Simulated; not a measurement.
# ZrN, a composed functional: a self-consistent calculation at fixed positions

Program: an electronic-structure code (development build), plane waves with its own PAW datasets. The cell is a known structure type with other elements put in, at an estimated volume. It was generated, and needn't be a real material.

## Input

Lengths are in Å, energies in eV and positions fractional. Keys for the starting density, mixing and convergence are left out.

```yaml
crystal:
  lattice:
    - [0.0, 2.417423, 2.417423]
    - [2.417423, 0.0, 2.417423]
    - [2.417423, 2.417423, 0.0]
  atoms:
    - { symbol: Zr, position: [0.0, 0.0, 0.0] }
    - { symbol: "N", position: [0.5, 0.5, 0.5] }
kpoints:
  mp_grid: { grid: [6, 6, 6], shift: [0.0, 0.0, 0.0] }
magnetization:
  spin_polarized: false
scf:
  occupations: { method: tetrahedron }
  lower_state_search: "off"
hamiltonian:
  pseudopotentials: { kind: paw }
  xc: { exchange: { rpbe: 0.66, slater: 0.34 }, correlation: pbe }
basis:
  ecutwfc: 420
```

## Result

- Free energy: -4519.5144 eV per cell, -2259.7572 eV per atom (its zero depends on the PAW datasets)
- Valence electrons: 17
- k-points at the start of the run: 16
- Spin: not polarised

Electrons near each atom are the smooth valence density's integral over a sphere (radii in Å: Zr 1.40, N 1.02). The spheres may overlap, only waves up to 11 Å⁻¹ are summed, and the values aren't ionic charges.

| Atom | Electrons |
|---|---|
| Zr 1 | 9.98 |
| N 2 | 4.77 |

Long-wave Fourier components of the smooth valence density, as its integral over the cell times exp(-iG·r), in electrons:

| h k l | d, Å | Re | Im |
|---|---|---|---|
| 0 0 1 | 2.791 | 2.18 | 0.00 |
| 0 1 0 | 2.791 | 2.18 | 0.00 |
| 1 0 0 | 2.791 | 2.18 | 0.00 |
| 1 1 1 | 2.791 | 2.18 | 0.00 |
| 0 1 1 | 2.417 | 7.12 | 0.00 |
| 1 0 1 | 2.417 | 7.12 | 0.00 |
| 1 1 0 | 2.417 | 7.12 | 0.00 |
| 1 2 1 | 1.709 | 3.59 | 0.00 |
| 2 1 1 | 1.709 | 3.59 | 0.00 |
| 0 1 -1 | 1.709 | 3.59 | 0.00 |
| 1 0 -1 | 1.709 | 3.59 | 0.00 |
| 1 1 2 | 1.709 | 3.59 | 0.00 |
| 1 -1 0 | 1.709 | 3.59 | 0.00 |
| 0 1 2 | 1.458 | 0.40 | 0.00 |

This state isn't known to be the ground state.
